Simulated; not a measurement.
# S4Pb, PBE: a self-consistent calculation at fixed positions

Program: an electronic-structure code (development build), plane waves with its own PAW datasets. The system is an isolated atom, molecule or cluster in a periodic box.

## Input

Lengths are in Å, energies in eV and positions fractional. Keys for the starting density, mixing and convergence are left out.

```yaml
crystal:
  lattice:
    - [11.071223, 0.0, 0.0]
    - [0.0, 11.787883, 0.0]
    - [0.0, 0.0, 11.422048]
  atoms:
    - { symbol: S, position: [0.340773336, 0.412701356, 0.320969625], spin: 0.4 }
    - { symbol: S, position: [0.533074577, 0.31401641, 0.654786861], spin: 0.4 }
    - { symbol: S, position: [0.659226664, 0.643346153, 0.353469627], spin: 0.4 }
    - { symbol: Pb, position: [0.493602469, 0.512262634, 0.504168883], spin: 0.4 }
    - { symbol: S, position: [0.440909016, 0.68598359, 0.679030375], spin: 0.4 }
kpoints:
  mp_grid: { grid: [1, 1, 1], shift: [0.0, 0.0, 0.0] }
magnetization:
  spin_polarized: true
scf:
  occupations: { method: fermi_dirac, width: 0.0271 }
hamiltonian:
  pseudopotentials: { kind: paw }
  xc: pbe
basis:
  ecutwfc: 420
```

## Result

- Free energy: -15506.5519 eV per cell, -3101.3104 eV per atom (its zero depends on the PAW datasets)
- Energy extrapolated to zero smearing: -15506.5344 eV per cell
- Valence electrons: 38
- k-points at the start of the run: 1
- Spin: collinear
- Total spin moment of the cell: about 6.0 μB

Electrons near each atom are the smooth valence density's integral over a sphere (radii in Å: S 1.32, Pb 1.40). The spheres may overlap, only waves up to 11 Å⁻¹ are summed, and the values aren't ionic charges. The spin moments are the program's own, from other spheres that don't overlap.

| Atom | Electrons | Spin moment, μB |
|---|---|---|
| S 1 | 4.82 | 1.18 |
| S 2 | 4.82 | 1.18 |
| S 3 | 4.81 | 1.21 |
| Pb 4 | 11.78 | 0.02 |
| S 5 | 4.82 | 1.17 |

Long-wave Fourier components of the smooth valence density, as its integral over the cell times exp(-iG·r), in electrons:

| h k l | d, Å | Re | Im |
|---|---|---|---|
| 0 1 0 | 11.788 | -25.9 | 2.51 |
| 0 0 1 | 11.422 | -24.6 | 0.52 |
| 1 0 0 | 11.071 | -30.0 | -1.40 |
| 0 1 1 | 8.203 | 18.8 | 1.20 |
| 0 1 -1 | 8.203 | 18.0 | -4.46 |
| 1 1 0 | 8.070 | 17.5 | 0.40 |
| 1 -1 0 | 8.070 | 23.7 | 3.39 |
| 1 0 1 | 7.950 | 20.8 | -4.31 |
| 1 0 -1 | 7.950 | 20.0 | 4.15 |
| 1 1 1 | 6.591 | -13.4 | 7.46 |
| 1 1 -1 | 6.591 | -14.5 | -6.69 |
| 1 -1 1 | 6.591 | -16.2 | -8.25 |
| 1 -1 -1 | 6.591 | -18.4 | 5.40 |
| 0 2 0 | 5.894 | 5.68 | -2.13 |

This state isn't known to be the ground state.
